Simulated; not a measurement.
# F6FeSnTe, a composed functional: a self-consistent calculation at fixed positions

Program: an electronic-structure code (development build), plane waves with its own PAW datasets. The cell is a crystal's, with a point defect. It was generated, and needn't be a real material.

## Input

Lengths are in Å, energies in eV and positions fractional. Keys for the starting density, mixing and convergence are left out.

```yaml
crystal:
  lattice:
    - [5.701914, -0.002895, -0.019886]
    - [-2.853464, 4.935571, 0.009451]
    - [-2.869482, 1.64565, 5.068997]
  atoms:
    - { symbol: F, position: [0.423462, 0.981089, 0.254511] }
    - { symbol: F, position: [0.016299, 0.178555, 0.260899] }
    - { symbol: F, position: [0.810775, 0.574696, 0.254788] }
    - { symbol: F, position: [0.577092, 0.027777, 0.754731] }
    - { symbol: F, position: [0.977184, 0.80969, 0.755141] }
    - { symbol: F, position: [0.174476, 0.434459, 0.746062] }
    - { symbol: Fe, position: [0.48763, 0.50697, 0.485756] }
    - { symbol: Sn, position: [0.012052, 0.990157, 0.013412] }
    - { symbol: Te, position: [0.729366, 0.437522, 0.005954] }
kpoints:
  mp_grid: { grid: [4, 4, 4], shift: [0.0, 0.5, 0.5] }
magnetization:
  spin_polarized: false
scf:
  occupations: { method: gaussian, width: 0.1728 }
  lower_state_search: "off"
hamiltonian:
  pseudopotentials: { kind: paw }
  xc: { exchange: slater, correlation: lda }
basis:
  ecutwfc: 420
```

## Result

- Free energy: -21879.4461 eV per cell, -2431.0496 eV per atom (its zero depends on the PAW datasets)
- Energy extrapolated to zero smearing: -21879.3380 eV per cell
- Valence electrons: 88
- k-points at the start of the run: 32
- Spin: not polarised

Electrons near each atom are the smooth valence density's integral over a sphere (radii in Å: F 0.96, Fe 1.40, Sn 1.40, Te 1.40). The spheres may overlap, only waves up to 11 Å⁻¹ are summed, and the values aren't ionic charges.

| Atom | Electrons |
|---|---|
| F 1 | 6.63 |
| F 2 | 6.64 |
| F 3 | 6.83 |
| F 4 | 6.58 |
| F 5 | 6.66 |
| F 6 | 6.59 |
| Fe 7 | 14.85 |
| Sn 8 | 12.33 |
| Te 9 | 14.41 |

Long-wave Fourier components of the smooth valence density, as its integral over the cell times exp(-iG·r), in electrons:

| h k l | d, Å | Re | Im |
|---|---|---|---|
| 0 0 1 | 5.059 | 9.15 | -2.18 |
| 1 -1 -1 | 4.705 | 0.09 | -12.1 |
| 0 1 0 | 4.693 | -7.95 | -3.25 |
| 1 0 0 | 4.684 | 1.99 | 10.7 |
| 1 0 -1 | 4.149 | 16.9 | 11.1 |
| 0 1 1 | 4.136 | 8.22 | -3.88 |
| 1 -1 0 | 4.128 | 14.5 | -11.1 |
| 1 -1 -2 | 3.018 | 22.1 | -9.25 |
| 0 1 -1 | 3.008 | 14.8 | -2.94 |
| 1 0 1 | 2.999 | 21.4 | 10.3 |
| 2 -1 -1 | 2.851 | 15.5 | -1.05 |
| 1 -2 -1 | 2.850 | 8.17 | 6.42 |
| 1 1 0 | 2.848 | 9.69 | -6.99 |
| 1 0 -2 | 2.593 | -9.50 | 8.88 |

This state isn't known to be the ground state.
